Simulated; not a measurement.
# H4N4Lu4, r2SCAN: a self-consistent calculation at fixed positions

Program: an electronic-structure code (development build), plane waves with its own PAW datasets. The cell is a known structure type with other elements put in, then strained and with its atoms displaced. It was generated, and needn't be a real material.

## Input

Lengths are in Å, energies in eV and positions fractional. Keys for the starting density, mixing and convergence are left out.

```yaml
crystal:
  lattice:
    - [6.477463, -0.072785, 0.027949]
    - [-0.046611, 4.066192, -0.031618]
    - [0.035605, -0.062897, 7.850171]
  atoms:
    - { symbol: H, position: [0.002386, 0.999328, 0.426506] }
    - { symbol: H, position: [0.00326, 0.009883, 0.926186] }
    - { symbol: H, position: [0.493824, 0.139766, 0.992005] }
    - { symbol: H, position: [0.522371, 0.907189, 0.507695] }
    - { symbol: "N", position: [0.496525, 0.471751, 0.981883] }
    - { symbol: "N", position: [0.508703, 0.513245, 0.522899] }
    - { symbol: "N", position: [0.986023, 0.990759, 0.267557] }
    - { symbol: "N", position: [0.008215, 0.998861, 0.777567] }
    - { symbol: Lu, position: [0.252741, 0.503783, 0.724808] }
    - { symbol: Lu, position: [0.758279, 0.503397, 0.244525] }
    - { symbol: Lu, position: [0.77162, 0.492505, 0.761441] }
    - { symbol: Lu, position: [0.256377, 0.481969, 0.25467] }
kpoints:
  mp_grid: { grid: [3, 5, 3], shift: [0.5, 0.0, 0.0] }
magnetization:
  spin_polarized: false
scf:
  occupations: { method: fermi_dirac }
  lower_state_search: "off"
hamiltonian:
  pseudopotentials: { kind: paw }
  xc: r2scan
basis:
  ecutwfc: 500
```

## Result

- Free energy: -60579.3610 eV per cell, -5048.2801 eV per atom (its zero depends on the PAW datasets)
- Energy extrapolated to zero smearing: -60579.2352 eV per cell
- Valence electrons: 124
- k-points at the start of the run: 23
- Spin: not polarised

Electrons near each atom are the smooth valence density's integral over a sphere (radii in Å: H 0.66, N 1.02, Lu 1.40). The spheres may overlap, only waves up to 11 Å⁻¹ are summed, and the values aren't ionic charges.

| Atom | Electrons |
|---|---|
| H 1 | 0.65 |
| H 2 | 0.74 |
| H 3 | 0.58 |
| H 4 | 0.49 |
| N 5 | 4.66 |
| N 6 | 4.62 |
| N 7 | 4.73 |
| N 8 | 4.81 |
| Lu 9 | 22.76 |
| Lu 10 | 22.68 |
| Lu 11 | 22.71 |
| Lu 12 | 22.64 |

Long-wave Fourier components of the smooth valence density, as its integral over the cell times exp(-iG·r), in electrons:

| h k l | d, Å | Re | Im |
|---|---|---|---|
| 0 0 1 | 7.849 | -1.63 | 0.91 |
| 1 0 0 | 6.476 | 2.97 | 0.16 |
| 1 0 1 | 5.016 | 1.18 | 6.67 |
| 1 0 -1 | 4.974 | 0.02 | 4.56 |
| 0 1 0 | 4.065 | -76.5 | -2.60 |
| 0 0 2 | 3.925 | -74.4 | -0.33 |
| 0 1 -1 | 3.633 | 2.67 | -1.05 |
| 0 1 1 | 3.587 | 0.63 | -2.94 |
| 1 -1 0 | 3.478 | 14.5 | -0.57 |
| 1 1 0 | 3.409 | 11.7 | 0.83 |
| 1 0 2 | 3.369 | -23.3 | 3.12 |
| 1 0 -2 | 3.344 | -11.5 | -4.14 |
| 2 0 0 | 3.238 | -53.2 | 8.54 |
| 1 -1 1 | 3.202 | 0.08 | -11.3 |

This state isn't known to be the ground state.
